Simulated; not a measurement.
# CuF2, LC-ωPBE: a self-consistent calculation at fixed positions

Program: an electronic-structure code (development build), plane waves with its own PAW datasets. The cell is a known structure type with other elements put in, then strained and with its atoms displaced. It was generated, and needn't be a real material.

## Input

Lengths are in Å, energies in eV and positions fractional. Keys for the starting density, mixing and convergence are left out.

```yaml
crystal:
  lattice:
    - [0.051558, 2.54078, 2.56081]
    - [2.633818, 0.05732, 2.555047]
    - [2.6241, 2.525299, 0.067038]
  atoms:
    - { symbol: Cu, position: [0.026506, 0.965663, 0.062054] }
    - { symbol: F, position: [0.194271, 0.313527, 0.236767] }
    - { symbol: F, position: [0.794612, 0.743365, 0.715493] }
kpoints:
  mp_grid: { grid: [4, 4, 4], shift: [0, 0, 0] }
magnetization:
  spin_polarized: false
scf:
  occupations: { method: fermi_dirac }
hamiltonian:
  pseudopotentials: { kind: paw }
  xc: lc_wpbe
basis:
  ecutwfc: 420
```

## Result

The hybrid ran on the mesh above. Its free energy and density were then corrected to a 6×6×6 mesh, by adding the change that a PBE run showed between the two meshes.

- Free energy: -8241.4069 eV per cell, -2747.1356 eV per atom (its zero depends on the PAW datasets)
- Valence electrons: 33
- k-points at the start of the run: 36
- Spin: not polarised

Electrons near each atom are the smooth valence density's integral over a sphere (radii in Å: Cu 1.40, F 0.96). The spheres may overlap, only waves up to 11 Å⁻¹ are summed, and the values aren't ionic charges.

| Atom | Electrons |
|---|---|
| Cu 1 | 18.42 |
| F 2 | 6.71 |
| F 3 | 6.70 |

Long-wave Fourier components of the smooth valence density, as its integral over the cell times exp(-iG·r), in electrons:

| h k l | d, Å | Re | Im |
|---|---|---|---|
| 1 1 1 | 3.004 | 13.3 | -4.79 |
| 1 0 0 | 2.926 | 17.4 | -2.23 |
| 0 1 0 | 2.914 | 11.6 | 3.46 |
| 0 0 1 | 2.900 | 12.4 | -5.52 |
| 0 1 1 | 2.602 | 3.65 | -2.08 |
| 1 1 0 | 2.523 | 3.55 | 2.09 |
| 1 0 1 | 2.503 | 1.84 | -8.74 |
| 1 2 1 | 1.833 | 17.5 | -2.54 |
| 1 1 2 | 1.819 | 14.9 | -5.99 |
| 2 1 1 | 1.803 | 15.6 | -4.78 |
| 1 0 -1 | 1.790 | 16.6 | 1.57 |
| 1 -1 0 | 1.790 | 15.5 | -2.61 |
| 0 1 -1 | 1.752 | 14.8 | 3.72 |
| 1 2 2 | 1.581 | 6.56 | -4.56 |

This state isn't known to be the ground state.
